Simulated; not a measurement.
# PdRb2Br6, r2SCAN: a self-consistent calculation at fixed positions

Program: an electronic-structure code (development build), plane waves with its own PAW datasets. The cell is strained, with displaced atoms. It was generated, and needn't be a real material.

## Input

Lengths are in Å, energies in eV and positions fractional. Keys for the starting density, mixing and convergence are left out.

```yaml
crystal:
  lattice:
    - [0.025294, 5.077059, 5.047415]
    - [5.16405, -0.028096, 5.100805]
    - [5.089584, 5.055982, 0.046371]
  atoms:
    - { symbol: Pd, position: [0.972021, 0.986227, 0.028839] }
    - { symbol: Rb, position: [0.216882, 0.25699, 0.262061] }
    - { symbol: Rb, position: [0.737744, 0.768127, 0.754893] }
    - { symbol: Br, position: [0.741441, 0.259413, 0.252618] }
    - { symbol: Br, position: [0.23062, 0.787398, 0.248766] }
    - { symbol: Br, position: [0.244712, 0.741185, 0.774291] }
    - { symbol: Br, position: [0.74145, 0.245498, 0.749996] }
    - { symbol: Br, position: [0.236327, 0.243789, 0.773396] }
    - { symbol: Br, position: [0.762657, 0.750438, 0.242052] }
kpoints:
  mp_grid: { grid: [3, 3, 3], shift: [0.5, 0.5, 0.5] }
magnetization:
  spin_polarized: false
scf:
  occupations: { method: fermi_dirac }
  lower_state_search: "off"
hamiltonian:
  pseudopotentials: { kind: paw }
  xc: r2scan
basis:
  ecutwfc: 500
```

## Result

- Free energy: -30308.4842 eV per cell, -3367.6094 eV per atom (its zero depends on the PAW datasets)
- Energy extrapolated to zero smearing: -30308.4689 eV per cell
- Valence electrons: 78
- k-points at the start of the run: 14
- Spin: not polarised

Electrons near each atom are the smooth valence density's integral over a sphere (radii in Å: Pd 1.40, Rb 1.40, Br 1.40). The spheres may overlap, only waves up to 11 Å⁻¹ are summed, and the values aren't ionic charges.

| Atom | Electrons |
|---|---|
| Pd 1 | 17.36 |
| Rb 2 | 7.46 |
| Rb 3 | 7.46 |
| Br 4 | 6.05 |
| Br 5 | 6.09 |
| Br 6 | 6.05 |
| Br 7 | 6.05 |
| Br 8 | 6.05 |
| Br 9 | 6.24 |

Long-wave Fourier components of the smooth valence density, as its integral over the cell times exp(-iG·r), in electrons:

| h k l | d, Å | Re | Im |
|---|---|---|---|
| 0 1 0 | 5.928 | 17.3 | 1.10 |
| 1 1 1 | 5.884 | 13.9 | 1.22 |
| 1 0 0 | 5.845 | 17.6 | 2.87 |
| 0 0 1 | 5.813 | 17.0 | -2.86 |
| 0 1 1 | 5.113 | 12.2 | -0.13 |
| 1 0 1 | 5.080 | 12.3 | -3.09 |
| 1 1 0 | 5.050 | 11.7 | 3.15 |
| 1 2 1 | 3.629 | 14.9 | 1.08 |
| 1 -1 0 | 3.621 | 15.4 | 1.52 |
| 1 1 2 | 3.587 | 15.3 | -1.27 |
| 0 1 -1 | 3.584 | 15.0 | 4.10 |
| 2 1 1 | 3.579 | 14.7 | 4.46 |
| 1 0 -1 | 3.558 | 14.4 | 5.77 |
| 0 2 1 | 3.103 | 12.9 | -0.33 |

This state isn't known to be the ground state.
